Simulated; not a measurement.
# Lu4Cl4Ru4, PBE: a self-consistent calculation at fixed positions

Program: an electronic-structure code (development build), plane waves with its own PAW datasets. The cell is a known structure type with other elements put in, then strained and with its atoms displaced. It was generated, and needn't be a real material.

## Input

Lengths are in Å, energies in eV and positions fractional. Keys for the starting density, mixing and convergence are left out.

```yaml
crystal:
  lattice:
    - [6.758225, 0.067116, 0.102895]
    - [0.040166, 4.223706, -0.093982]
    - [0.126431, -0.192959, 8.371202]
  atoms:
    - { symbol: Lu, position: [0.045981, 0.242168, 0.824991] }
    - { symbol: Lu, position: [0.454547, 0.748444, 0.32845] }
    - { symbol: Lu, position: [0.537253, 0.257549, 0.670627] }
    - { symbol: Lu, position: [0.946966, 0.751283, 0.179707] }
    - { symbol: Cl, position: [0.145139, 0.28115, 0.44304] }
    - { symbol: Cl, position: [0.369721, 0.751456, 0.941363] }
    - { symbol: Cl, position: [0.643659, 0.253486, 0.065297] }
    - { symbol: Cl, position: [0.857117, 0.7491, 0.551698] }
    - { symbol: Ru, position: [0.745193, 0.242357, 0.363738] }
    - { symbol: Ru, position: [0.741919, 0.750565, 0.857262] }
    - { symbol: Ru, position: [0.230291, 0.245378, 0.147873] }
    - { symbol: Ru, position: [0.246004, 0.736837, 0.64668] }
kpoints:
  mp_grid: { grid: [3, 4, 2], shift: [0.0, 0.0, 0.0] }
magnetization:
  spin_polarized: false
scf:
  occupations: { method: fermi_dirac, width: 0.0118 }
  lower_state_search: "off"
hamiltonian:
  pseudopotentials: { kind: paw }
  xc: pbe
basis:
  ecutwfc: 420
```

## Result

- Free energy: -86763.0628 eV per cell, -7230.2552 eV per atom (its zero depends on the PAW datasets)
- Energy extrapolated to zero smearing: -86763.0619 eV per cell
- Valence electrons: 192
- k-points at the start of the run: 14
- Spin: not polarised

Electrons near each atom are the smooth valence density's integral over a sphere (radii in Å: Lu 1.40, Cl 1.28, Ru 1.40). The spheres may overlap, only waves up to 11 Å⁻¹ are summed, and the values aren't ionic charges.

| Atom | Electrons |
|---|---|
| Lu 1 | 22.89 |
| Lu 2 | 22.87 |
| Lu 3 | 22.91 |
| Lu 4 | 22.91 |
| Cl 5 | 6.25 |
| Cl 6 | 6.21 |
| Cl 7 | 6.20 |
| Cl 8 | 6.22 |
| Ru 9 | 15.09 |
| Ru 10 | 15.03 |
| Ru 11 | 15.06 |
| Ru 12 | 15.10 |

Long-wave Fourier components of the smooth valence density, as its integral over the cell times exp(-iG·r), in electrons:

| h k l | d, Å | Re | Im |
|---|---|---|---|
| 0 0 1 | 8.362 | -2.43 | -0.50 |
| 1 0 0 | 6.755 | -0.08 | 0.20 |
| 1 0 1 | 5.336 | 27.9 | -0.95 |
| 1 0 -1 | 5.177 | 23.7 | 2.22 |
| 0 1 0 | 4.220 | -1.06 | 0.09 |
| 0 0 2 | 4.181 | -43.5 | 1.06 |
| 0 1 -1 | 3.838 | -23.6 | 1.51 |
| 0 1 1 | 3.700 | 28.0 | -0.62 |
| 1 1 0 | 3.612 | -0.36 | -0.12 |
| 1 0 2 | 3.605 | -20.0 | 0.77 |
| 1 -1 0 | 3.546 | 3.57 | 2.81 |
| 1 0 -2 | 3.507 | 15.2 | 3.21 |
| 2 0 0 | 3.377 | 16.0 | -1.89 |
| 1 1 -1 | 3.344 | -23.8 | -6.09 |

This state isn't known to be the ground state.
